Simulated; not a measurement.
# NdCs, PBE with spin-orbit coupling: a self-consistent calculation at fixed positions

Program: an electronic-structure code (development build), plane waves with its own PAW datasets. The cell is a known structure type with other elements put in, at an estimated volume. It was generated, and needn't be a real material.

## Input

Lengths are in Å, energies in eV and positions fractional. Keys for the starting density, mixing and convergence are left out.

```yaml
crystal:
  lattice:
    - [4.155989, 0.0, 0.0]
    - [0.0, 4.155989, 0.0]
    - [0.0, 0.0, 4.155989]
  atoms:
    - { symbol: Nd, position: [0.0, 0.0, 0.0], spin: 3, spin_axis: [1.0, 0.0, 0.0] }
    - { symbol: Cs, position: [0.5, 0.5, 0.5] }
kpoints:
  mp_grid: { grid: [4, 4, 4], shift: [0.0, 0.0, 0.0] }
magnetization:
  noncollinear: true
  spin_orbit: true
scf:
  occupations: { method: gaussian, width: 0.0359 }
hamiltonian:
  pseudopotentials: { kind: paw_fr }
  xc: pbe
basis:
  ecutwfc: 420
```

## Result

- Free energy: -13011.0191 eV per cell, -6505.5096 eV per atom (its zero depends on the PAW datasets)
- Energy extrapolated to zero smearing: -13011.0180 eV per cell
- Valence electrons: 23
- k-points at the start of the run: 64 (the crystal's symmetry wasn't imposed)
- Spin: spinor wavefunctions
- Total spin moment of the cell: about (0.1, 3.6, 3.4) μB

Electrons near each atom are the smooth valence density's integral over a sphere (radii in Å: Nd 1.40, Cs 1.40). The spheres may overlap, only waves up to 11 Å⁻¹ are summed, and the values aren't ionic charges. The spin moments are the program's own, under a smooth weight round each atom that overlaps its neighbours', so an atom can show some of a neighbour's spin and they needn't add up to the total.

| Atom | Electrons | Spin moment (x, y, z), μB |
|---|---|---|
| Nd 1 | 11.64 | 0.10, 2.48, 2.32 |
| Cs 2 | 6.74 | 0.00, 0.07, 0.07 |

Long-wave Fourier components of the smooth valence density, as its integral over the cell times exp(-iG·r), in electrons:

| h k l | d, Å | Re | Im |
|---|---|---|---|
| 0 0 1 | 4.156 | 4.28 | 0.00 |
| 0 1 0 | 4.156 | 4.28 | 0.00 |
| 1 0 0 | 4.156 | 4.29 | 0.00 |
| 0 1 1 | 2.939 | 9.19 | 0.00 |
| 0 1 -1 | 2.939 | 9.20 | 0.00 |
| 1 0 1 | 2.939 | 9.20 | 0.00 |
| 1 0 -1 | 2.939 | 9.19 | 0.00 |
| 1 1 0 | 2.939 | 9.19 | 0.00 |
| 1 -1 0 | 2.939 | 9.20 | 0.00 |
| 1 1 1 | 2.400 | 3.12 | 0.00 |
| 1 1 -1 | 2.400 | 3.12 | 0.00 |
| 1 -1 1 | 2.400 | 3.13 | 0.00 |
| 1 -1 -1 | 2.400 | 3.12 | 0.00 |
| 0 0 2 | 2.078 | 4.56 | 0.00 |

This state isn't known to be the ground state. An open f shell has many self-consistent states, and a run often ends in a higher one.
